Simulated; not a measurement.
# Cl2Sb2Te4Mn2, PBE: a self-consistent calculation at fixed positions

Program: an electronic-structure code (development build), plane waves with its own PAW datasets. The cell is a known structure type with other elements put in, then strained and with its atoms displaced. It was generated, and needn't be a real material.

## Input

Lengths are in Å, energies in eV and positions fractional. Keys for the starting density, mixing and convergence are left out.

```yaml
crystal:
  lattice:
    - [0.063519, 3.984316, 0.003705]
    - [6.424332, -1.887348, 0.086638]
    - [0.082888, -0.00575, -10.095475]
  atoms:
    - { symbol: Cl, position: [0.319085, 0.717485, 0.919444] }
    - { symbol: Cl, position: [0.617029, 0.270755, 0.07425] }
    - { symbol: Sb, position: [0.34699, 0.603301, 0.333394] }
    - { symbol: Sb, position: [0.690432, 0.426911, 0.701854] }
    - { symbol: Te, position: [0.033671, 0.164687, 0.725885] }
    - { symbol: Te, position: [0.914251, 0.841305, 0.272603] }
    - { symbol: Te, position: [0.313301, 0.735506, 0.559116] }
    - { symbol: Te, position: [0.67141, 0.281501, 0.450381] }
    - { symbol: Mn, position: [0.989014, 0.969102, 0.485561] }
    - { symbol: Mn, position: [0.99579, 0.011499, 0.996341] }
kpoints:
  mp_grid: { grid: [5, 3, 2], shift: [0.5, 0.5, 0.0] }
magnetization:
  spin_polarized: false
scf:
  occupations: { method: fermi_dirac }
  lower_state_search: "off"
hamiltonian:
  pseudopotentials: { kind: paw }
  xc: pbe
basis:
  ecutwfc: 420
```

## Result

- Free energy: -50840.4495 eV per cell, -5084.0449 eV per atom (its zero depends on the PAW datasets)
- Energy extrapolated to zero smearing: -50840.2290 eV per cell
- Valence electrons: 138
- k-points at the start of the run: 16
- Spin: not polarised

Electrons near each atom are the smooth valence density's integral over a sphere (radii in Å: Cl 1.28, Sb 1.40, Te 1.40, Mn 1.40). The spheres may overlap, only waves up to 11 Å⁻¹ are summed, and the values aren't ionic charges.

| Atom | Electrons |
|---|---|
| Cl 1 | 6.11 |
| Cl 2 | 6.11 |
| Sb 3 | 13.44 |
| Sb 4 | 13.25 |
| Te 5 | 14.30 |
| Te 6 | 14.46 |
| Te 7 | 14.40 |
| Te 8 | 14.18 |
| Mn 9 | 14.87 |
| Mn 10 | 13.78 |

Long-wave Fourier components of the smooth valence density, as its integral over the cell times exp(-iG·r), in electrons:

| h k l | d, Å | Re | Im |
|---|---|---|---|
| 0 0 1 | 10.096 | -32.4 | 1.33 |
| 0 1 0 | 6.454 | 13.6 | 3.64 |
| 0 1 -1 | 5.451 | -11.9 | -2.34 |
| 0 1 1 | 5.424 | 28.2 | -8.75 |
| 0 0 2 | 5.048 | 11.5 | 5.40 |
| 0 1 -2 | 3.987 | 28.4 | 1.38 |
| 0 1 2 | 3.966 | 12.7 | 1.07 |
| 1 0 0 | 3.841 | 19.4 | 4.11 |
| 1 -1 0 | 3.772 | 14.9 | 0.01 |
| 1 0 -1 | 3.593 | 3.87 | -2.77 |
| 1 0 1 | 3.586 | 6.59 | 2.32 |
| 1 -1 1 | 3.534 | 8.11 | -4.06 |
| 1 -1 -1 | 3.533 | 10.4 | 5.91 |
| 0 0 3 | 3.365 | 16.5 | -7.08 |

This state isn't known to be the ground state.
